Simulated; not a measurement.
# Ag4Se2, r2SCAN: a self-consistent calculation at fixed positions

Program: an electronic-structure code (development build), plane waves with its own PAW datasets. The cell is a known structure type with other elements put in, at an estimated volume. It was generated, and needn't be a real material.

## Input

Lengths are in Å, energies in eV and positions fractional. Keys for the starting density, mixing and convergence are left out.

```yaml
crystal:
  lattice:
    - [4.368642, 0.0, 0.0]
    - [0.0, 7.135448, 0.0]
    - [-1.455891, 0.0, 8.238478]
  atoms:
    - { symbol: Ag, position: [0.5, 0.0, 0.5] }
    - { symbol: Ag, position: [0.5, 0.5, 0.5] }
    - { symbol: Se, position: [0.25, 0.25, 0.25] }
    - { symbol: Se, position: [0.75, 0.75, 0.75] }
    - { symbol: Ag, position: [0.875, 0.375, 0.875] }
    - { symbol: Ag, position: [0.125, 0.875, 0.125] }
kpoints:
  mp_grid: { grid: [4, 3, 3], shift: [0.0, 0.5, 0.5] }
magnetization:
  spin_polarized: false
scf:
  occupations: { method: gaussian, width: 0.013 }
  lower_state_search: "off"
hamiltonian:
  pseudopotentials: { kind: paw }
  xc: r2scan
basis:
  ecutwfc: 500
```

## Result

- Free energy: -41367.4133 eV per cell, -6894.5689 eV per atom (its zero depends on the PAW datasets)
- Energy extrapolated to zero smearing: -41367.4132 eV per cell
- Valence electrons: 108
- k-points at the start of the run: 14
- Spin: not polarised

Electrons near each atom are the smooth valence density's integral over a sphere (radii in Å: Ag 1.40, Se 1.40). The spheres may overlap, only waves up to 11 Å⁻¹ are summed, and the values aren't ionic charges.

| Atom | Electrons |
|---|---|
| Ag 1 | 17.78 |
| Ag 2 | 17.78 |
| Se 3 | 14.78 |
| Se 4 | 14.78 |
| Ag 5 | 17.72 |
| Ag 6 | 17.72 |

Long-wave Fourier components of the smooth valence density, as the integral over the cell of the density times exp(-iG·r), in electrons:

| h k l | d, Å | Re | Im |
|---|---|---|---|
| 0 0 1 | 8.239 | -10.5 | 0.00 |
| 0 1 1 | 5.394 | -11.9 | -16.5 |
| 0 1 -1 | 5.394 | 11.9 | 16.5 |
| 1 0 0 | 4.302 | -9.05 | 0.00 |
| 0 0 2 | 4.119 | 4.27 | 0.00 |
| 1 0 -1 | 4.119 | 85.7 | 0.00 |
| 1 1 0 | 3.684 | -10.0 | -14.4 |
| 1 -1 0 | 3.684 | 10.0 | -14.4 |
| 0 2 0 | 3.568 | 4.13 | 28.1 |
| 0 1 2 | 3.567 | 19.8 | -19.9 |
| 0 1 -2 | 3.567 | -19.8 | 19.9 |
| 1 0 1 | 3.567 | 4.08 | 0.00 |
| 0 2 1 | 3.274 | -26.7 | 18.9 |
| 0 2 -1 | 3.274 | -26.7 | 18.9 |

This state isn't known to be the ground state.
